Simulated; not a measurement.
# Bi4CoS7, PBE: a self-consistent calculation at fixed positions

Program: an electronic-structure code (development build), plane waves with its own PAW datasets. The cell is a known structure type with other elements put in, at an estimated volume. It was generated, and needn't be a real material.

## Input

Lengths are in Å, energies in eV and positions fractional. Keys for the starting density, mixing and convergence are left out.

```yaml
crystal:
  lattice:
    - [0.0, 3.951854, 0.0]
    - [6.354981, -1.975927, 0.0]
    - [2.923916, 0.0, -11.404434]
  atoms:
    - { symbol: Bi, position: [0.12117, 0.24234, 0.07517] }
    - { symbol: Bi, position: [0.87883, 0.75766, 0.92483] }
    - { symbol: Bi, position: [0.32044, 0.64088, 0.33851] }
    - { symbol: Bi, position: [0.67956, 0.35912, 0.66149] }
    - { symbol: Co, position: [0.0, 0.0, 0.5] }
    - { symbol: S, position: [0.9703, 0.9406, 0.3067] }
    - { symbol: S, position: [0.0297, 0.0594, 0.6933] }
    - { symbol: S, position: [0.2552, 0.5104, 0.8564] }
    - { symbol: S, position: [0.7448, 0.4896, 0.1436] }
    - { symbol: S, position: [0.3536, 0.7072, 0.5475] }
    - { symbol: S, position: [0.6464, 0.2928, 0.4525] }
    - { symbol: S, position: [0.5, 0.0, 0.0] }
kpoints:
  mp_grid: { grid: [5, 3, 2], shift: [0.0, 0.5, 0.5] }
magnetization:
  spin_polarized: false
scf:
  occupations: { method: fermi_dirac }
  lower_state_search: "off"
hamiltonian:
  pseudopotentials: { kind: paw }
  xc: pbe
basis:
  ecutwfc: 420
```

## Result

- Free energy: -61029.6261 eV per cell, -5085.8022 eV per atom (its zero depends on the PAW datasets)
- Energy extrapolated to zero smearing: -61029.5407 eV per cell
- Valence electrons: 119
- k-points at the start of the run: 15
- Spin: not polarised

Electrons near each atom are the smooth valence density's integral over a sphere (radii in Å: Bi 1.40, Co 1.39, S 1.32). The spheres may overlap, only waves up to 11 Å⁻¹ are summed, and the values aren't ionic charges.

| Atom | Electrons |
|---|---|
| Bi 1 | 12.68 |
| Bi 2 | 12.68 |
| Bi 3 | 12.66 |
| Bi 4 | 12.66 |
| Co 5 | 16.24 |
| S 6 | 5.29 |
| S 7 | 5.29 |
| S 8 | 5.27 |
| S 9 | 5.27 |
| S 10 | 5.22 |
| S 11 | 5.22 |
| S 12 | 5.31 |

Long-wave Fourier components of the smooth valence density, as its integral over the cell times exp(-iG·r), in electrons:

| h k l | d, Å | Re | Im |
|---|---|---|---|
| 0 0 1 | 11.404 | -8.39 | 0.00 |
| 0 1 0 | 6.156 | 2.75 | 0.00 |
| 0 1 1 | 6.085 | -3.03 | 0.00 |
| 0 0 2 | 5.702 | 22.2 | 0.00 |
| 0 1 -1 | 4.929 | -12.8 | 0.00 |
| 0 1 2 | 4.823 | -11.4 | 0.00 |
| 0 0 3 | 3.801 | 7.12 | 0.00 |
| 1 0 0 | 3.763 | 18.3 | 0.00 |
| 1 -1 0 | 3.763 | 18.3 | 0.00 |
| 0 1 -2 | 3.745 | 45.3 | 0.00 |
| 0 1 3 | 3.667 | -32.4 | 0.00 |
| 1 0 1 | 3.657 | -11.4 | 0.00 |
| 1 -1 -1 | 3.657 | -11.4 | 0.00 |
| 1 0 -1 | 3.495 | 12.0 | 0.00 |

This state isn't known to be the ground state.
